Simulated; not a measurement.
# O8H4As2Cs2, r2SCAN: a self-consistent calculation at fixed positions

Program: an electronic-structure code (development build), plane waves with its own PAW datasets. The cell is a known structure type with other elements put in, then strained and with its atoms displaced. It was generated, and needn't be a real material.

## Input

Lengths are in Å, energies in eV and positions fractional. Keys for the starting density, mixing and convergence are left out.

```yaml
crystal:
  lattice:
    - [7.706268, 0.006596, 0.008384]
    - [0.005322, 6.324189, -0.07774]
    - [-1.44261, -0.057853, 4.714477]
  atoms:
    - { symbol: O, position: [0.323113, 0.749516, 0.845373] }
    - { symbol: O, position: [0.679627, 0.252674, 0.152823] }
    - { symbol: H, position: [0.346304, 0.749152, 0.190589] }
    - { symbol: H, position: [0.655137, 0.248191, 0.813487] }
    - { symbol: As, position: [0.237518, 0.756247, 0.529551] }
    - { symbol: As, position: [0.761796, 0.252837, 0.470752] }
    - { symbol: O, position: [0.395315, 0.748409, 0.39299] }
    - { symbol: O, position: [0.609767, 0.255868, 0.615235] }
    - { symbol: H, position: [0.997652, 0.499947, 0.498559] }
    - { symbol: H, position: [0.993474, 0.99696, 0.500347] }
    - { symbol: O, position: [0.130466, 0.554409, 0.412663] }
    - { symbol: O, position: [0.879275, 0.060146, 0.581755] }
    - { symbol: O, position: [0.880442, 0.452364, 0.588118] }
    - { symbol: O, position: [0.130446, 0.94926, 0.418333] }
    - { symbol: Cs, position: [0.261414, 0.2488, 0.038198] }
    - { symbol: Cs, position: [0.734966, 0.751256, 0.964714] }
kpoints:
  mp_grid: { grid: [3, 3, 4], shift: [0.5, 0.0, 0.5] }
magnetization:
  spin_polarized: false
scf:
  occupations: { method: fermi_dirac }
  lower_state_search: "off"
hamiltonian:
  pseudopotentials: { kind: paw }
  xc: r2scan
basis:
  ecutwfc: 500
```

## Result

- Free energy: -25710.0006 eV per cell, -1606.8750 eV per atom (its zero depends on the PAW datasets)
- Energy extrapolated to zero smearing: -25710.0006 eV per cell
- Valence electrons: 100
- k-points at the start of the run: 18
- Spin: not polarised

Electrons near each atom are the smooth valence density's integral over a sphere (radii in Å: O 0.95, H 0.66, As 1.40, Cs 1.40). The spheres may overlap, only waves up to 11 Å⁻¹ are summed, and the values aren't ionic charges.

| Atom | Electrons |
|---|---|
| O 1 | 6.08 |
| O 2 | 6.07 |
| H 3 | 1.08 |
| H 4 | 1.13 |
| As 5 | 20.00 |
| As 6 | 19.67 |
| O 7 | 6.21 |
| O 8 | 6.24 |
| H 9 | 0.82 |
| H 10 | 0.84 |
| O 11 | 6.11 |
| O 12 | 6.14 |
| O 13 | 6.09 |
| O 14 | 6.16 |
| Cs 15 | 6.69 |
| Cs 16 | 6.69 |

Long-wave Fourier components of the smooth valence density, as its integral over the cell times exp(-iG·r), in electrons:

| h k l | d, Å | Re | Im |
|---|---|---|---|
| 1 0 0 | 7.371 | 3.85 | -0.39 |
| 0 1 0 | 6.323 | -0.14 | -0.03 |
| 1 -1 0 | 4.812 | -35.9 | -0.41 |
| 1 1 0 | 4.786 | 36.2 | -1.43 |
| 0 0 1 | 4.715 | -34.8 | 0.16 |
| 1 0 -1 | 4.632 | -10.6 | 0.46 |
| 0 1 -1 | 3.825 | 3.38 | -0.15 |
| 1 1 -1 | 3.774 | -34.1 | 0.72 |
| 0 1 1 | 3.736 | -3.56 | -0.17 |
| 1 -1 -1 | 3.701 | 32.7 | 0.74 |
| 2 0 0 | 3.686 | -33.4 | -0.17 |
| 1 0 1 | 3.532 | -14.7 | 0.55 |
| 2 0 -1 | 3.429 | 15.3 | -0.81 |
| 2 -1 0 | 3.192 | 6.93 | -0.13 |

This state isn't known to be the ground state.
